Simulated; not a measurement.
# NiH3Ca, a composed functional: a self-consistent calculation at fixed positions

Program: an electronic-structure code (development build), plane waves with its own PAW datasets. The cell is a crystal's, with a point defect. It was generated, and needn't be a real material.

## Input

Lengths are in Å, energies in eV and positions fractional. Keys for the starting density, mixing and convergence are left out.

```yaml
crystal:
  lattice:
    - [3.539066, -0.004785, -0.054479]
    - [-0.004785, 3.458772, 0.009429]
    - [-0.054479, 0.009429, 3.484205]
  atoms:
    - { symbol: Ni, position: [0.482253, 0.020752, 0.942784] }
    - { symbol: H, position: [0.027571, 0.495302, 0.013541] }
    - { symbol: H, position: [0.019452, 0.983588, 0.467069] }
    - { symbol: Ca, position: [0.486949, 0.483511, 0.541737] }
    - { symbol: H, position: [0.029199, 0.018182, 0.057361] }
kpoints:
  mp_grid: { grid: [5, 5, 5], shift: [0.0, 0.5, 0.5] }
magnetization:
  spin_polarized: false
scf:
  occupations: { method: fermi_dirac }
  lower_state_search: "off"
hamiltonian:
  pseudopotentials: { kind: paw }
  xc: { exchange: slater, correlation: lyp }
basis:
  ecutwfc: 420
```

## Result

- Free energy: -7538.1042 eV per cell, -1507.6208 eV per atom (its zero depends on the PAW datasets)
- Energy extrapolated to zero smearing: -7538.0734 eV per cell
- Valence electrons: 31
- k-points at the start of the run: 63
- Spin: not polarised

Electrons near each atom are the smooth valence density's integral over a sphere (radii in Å: Ni 1.38, H 0.66, Ca 1.40). The spheres may overlap, only waves up to 11 Å⁻¹ are summed, and the values aren't ionic charges.

| Atom | Electrons |
|---|---|
| Ni 1 | 17.97 |
| H 2 | 0.55 |
| H 3 | 0.55 |
| Ca 4 | 9.12 |
| H 5 | 0.56 |

Long-wave Fourier components of the smooth valence density, as its integral over the cell times exp(-iG·r), in electrons:

| h k l | d, Å | Re | Im |
|---|---|---|---|
| 1 0 0 | 3.538 | -18.9 | -2.55 |
| 0 0 1 | 3.483 | 8.16 | 6.35 |
| 0 1 0 | 3.459 | 8.80 | -2.56 |
| 1 0 -1 | 2.521 | -6.98 | 4.85 |
| 1 -1 0 | 2.476 | -6.71 | -3.14 |
| 1 1 0 | 2.470 | -7.16 | 1.01 |
| 0 1 1 | 2.461 | 15.8 | 1.69 |
| 0 1 -1 | 2.448 | 14.4 | -4.01 |
| 1 0 1 | 2.444 | -5.85 | -6.81 |
| 1 -1 -1 | 2.043 | -14.6 | 0.69 |
| 1 1 -1 | 2.032 | -13.6 | 2.49 |
| 1 1 1 | 1.998 | -14.0 | -3.46 |
| 1 -1 1 | 1.994 | -12.5 | -5.00 |
| 2 0 0 | 1.769 | 12.9 | 2.27 |

This state isn't known to be the ground state.
